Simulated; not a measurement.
# Lu6MoSbTe, PBE: a self-consistent calculation at fixed positions

Program: an electronic-structure code (development build), plane waves with its own PAW datasets. The cell is a crystal's, with a point defect. It was generated, and needn't be a real material.

## Input

Lengths are in Å, energies in eV and positions fractional. Keys for the starting density, mixing and convergence are left out.

```yaml
crystal:
  lattice:
    - [4.029681, 7.170441, -0.070122]
    - [-3.975594, 7.139214, -0.066397]
    - [-0.002002, -0.042345, 4.237385]
  atoms:
    - { symbol: Lu, position: [0.23609, 0.752937, 0.979512] }
    - { symbol: Lu, position: [0.780157, 0.993606, 0.944759] }
    - { symbol: Lu, position: [0.995156, 0.221658, 0.964952] }
    - { symbol: Mo, position: [0.994604, 0.996969, 0.431523] }
    - { symbol: Lu, position: [0.605033, 0.40534, 0.513645] }
    - { symbol: Lu, position: [0.357983, 0.031634, 0.446729] }
    - { symbol: Lu, position: [0.024399, 0.612782, 0.512373] }
    - { symbol: Sb, position: [0.330647, 0.350015, 0.972513] }
    - { symbol: Te, position: [0.71198, 0.651005, 0.97986] }
kpoints:
  mp_grid: { grid: [3, 3, 4], shift: [0.0, 0.0, 0.0] }
magnetization:
  spin_polarized: false
scf:
  occupations: { method: fermi_dirac }
  lower_state_search: "off"
hamiltonian:
  pseudopotentials: { kind: paw }
  xc: pbe
basis:
  ecutwfc: 420
```

## Result

- Free energy: -106818.7054 eV per cell, -11868.7450 eV per atom (its zero depends on the PAW datasets)
- Energy extrapolated to zero smearing: -106818.6215 eV per cell
- Valence electrons: 195
- k-points at the start of the run: 19
- Spin: not polarised

Electrons near each atom are the smooth valence density's integral over a sphere (radii in Å: Lu 1.40, Mo 1.40, Sb 1.40, Te 1.40). The spheres may overlap, only waves up to 11 Å⁻¹ are summed, and the values aren't ionic charges.

| Atom | Electrons |
|---|---|
| Lu 1 | 23.03 |
| Lu 2 | 23.04 |
| Lu 3 | 23.04 |
| Mo 4 | 12.83 |
| Lu 5 | 22.75 |
| Lu 6 | 22.74 |
| Lu 7 | 22.86 |
| Sb 8 | 13.26 |
| Te 9 | 14.19 |

Long-wave Fourier components of the smooth valence density, as its integral over the cell times exp(-iG·r), in electrons:

| h k l | d, Å | Re | Im |
|---|---|---|---|
| 1 1 0 | 7.154 | 19.1 | 5.16 |
| 1 0 0 | 7.009 | 22.3 | -4.38 |
| 0 1 0 | 6.963 | 9.92 | -0.20 |
| 0 0 1 | 4.237 | 13.1 | 9.67 |
| 2 1 0 | 4.111 | -5.12 | 12.3 |
| 1 2 0 | 4.083 | -19.4 | -9.58 |
| 1 -1 0 | 4.003 | -0.49 | -12.8 |
| 1 1 -1 | 3.677 | 20.6 | -4.50 |
| 1 0 -1 | 3.642 | 24.4 | 1.37 |
| 0 1 -1 | 3.634 | 12.8 | 10.6 |
| 1 1 1 | 3.615 | 4.95 | 3.86 |
| 1 0 1 | 3.609 | 5.79 | 10.5 |
| 0 1 1 | 3.605 | 13.7 | -3.50 |
| 2 2 0 | 3.577 | 3.34 | 1.83 |

This state isn't known to be the ground state.
